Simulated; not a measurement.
# Ba2Ti2Y2, HSE06: a self-consistent calculation at fixed positions

Program: an electronic-structure code (development build), plane waves with its own PAW datasets. The cell is a known structure type with other elements put in, then strained and with its atoms displaced. It was generated, and needn't be a real material.

## Input

Lengths are in Å, energies in eV and positions fractional. Keys for the starting density, mixing and convergence are left out.

```yaml
crystal:
  lattice:
    - [-0.02494, 4.554024, 0.001413]
    - [4.552356, -0.02494, 0.01337]
    - [2.238517, 2.26188, -8.615176]
  atoms:
    - { symbol: Ba, position: [0.155134, 0.147559, 0.717428] }
    - { symbol: Ba, position: [0.854941, 0.871927, 0.27889] }
    - { symbol: Ti, position: [0.506193, 0.974943, 0.998589] }
    - { symbol: Ti, position: [0.001019, 0.499022, 0.006368] }
    - { symbol: "Y", position: [0.354539, 0.335228, 0.322867] }
    - { symbol: "Y", position: [0.653968, 0.663289, 0.659413] }
kpoints:
  mp_grid: { grid: [3, 3, 1], shift: [0, 0, 0] }
magnetization:
  spin_polarized: false
scf:
  occupations: { method: fermi_dirac, width: 0.0279 }
hamiltonian:
  pseudopotentials: { kind: paw }
  xc: hse06
basis:
  ecutwfc: 420
```

## Result

The hybrid ran on the mesh above. Its free energy and density were then corrected to a 4×4×2 mesh, by adding the change that a PBE run showed between the two meshes.

- Free energy: -24603.1439 eV per cell, -4100.5240 eV per atom (its zero depends on the PAW datasets)
- Valence electrons: 66
- k-points at the start of the run: 5
- Spin: not polarised

Electrons near each atom are the smooth valence density's integral over a sphere (radii in Å: Ba 1.40, Ti 1.40, Y 1.40). The spheres may overlap, only waves up to 11 Å⁻¹ are summed, and the values aren't ionic charges.

| Atom | Electrons |
|---|---|
| Ba 1 | 7.55 |
| Ba 2 | 7.57 |
| Ti 3 | 10.49 |
| Ti 4 | 10.50 |
| Y 5 | 8.84 |
| Y 6 | 8.84 |

Long-wave Fourier components of the smooth valence density, as its integral over the cell times exp(-iG·r), in electrons:

| h k l | d, Å | Re | Im |
|---|---|---|---|
| 0 0 1 | 8.623 | 9.42 | -0.94 |
| 0 1 0 | 4.408 | -0.29 | 0.93 |
| 1 0 0 | 4.404 | -1.90 | 0.33 |
| 1 0 1 | 4.402 | 1.75 | -0.50 |
| 0 1 1 | 4.395 | -0.26 | 1.08 |
| 0 0 2 | 4.311 | 0.19 | -1.68 |
| 0 1 -1 | 3.579 | 4.48 | 0.78 |
| 1 0 -1 | 3.571 | 4.10 | 0.00 |
| 1 0 2 | 3.568 | 4.62 | 0.58 |
| 0 1 2 | 3.558 | 4.22 | 3.76 |
| 1 -1 0 | 3.237 | 3.65 | 1.42 |
| 1 1 1 | 3.202 | 3.40 | -0.86 |
| 1 -1 1 | 3.034 | -20.8 | 1.56 |
| 1 -1 -1 | 3.027 | -20.1 | 1.57 |

This state isn't known to be the ground state.
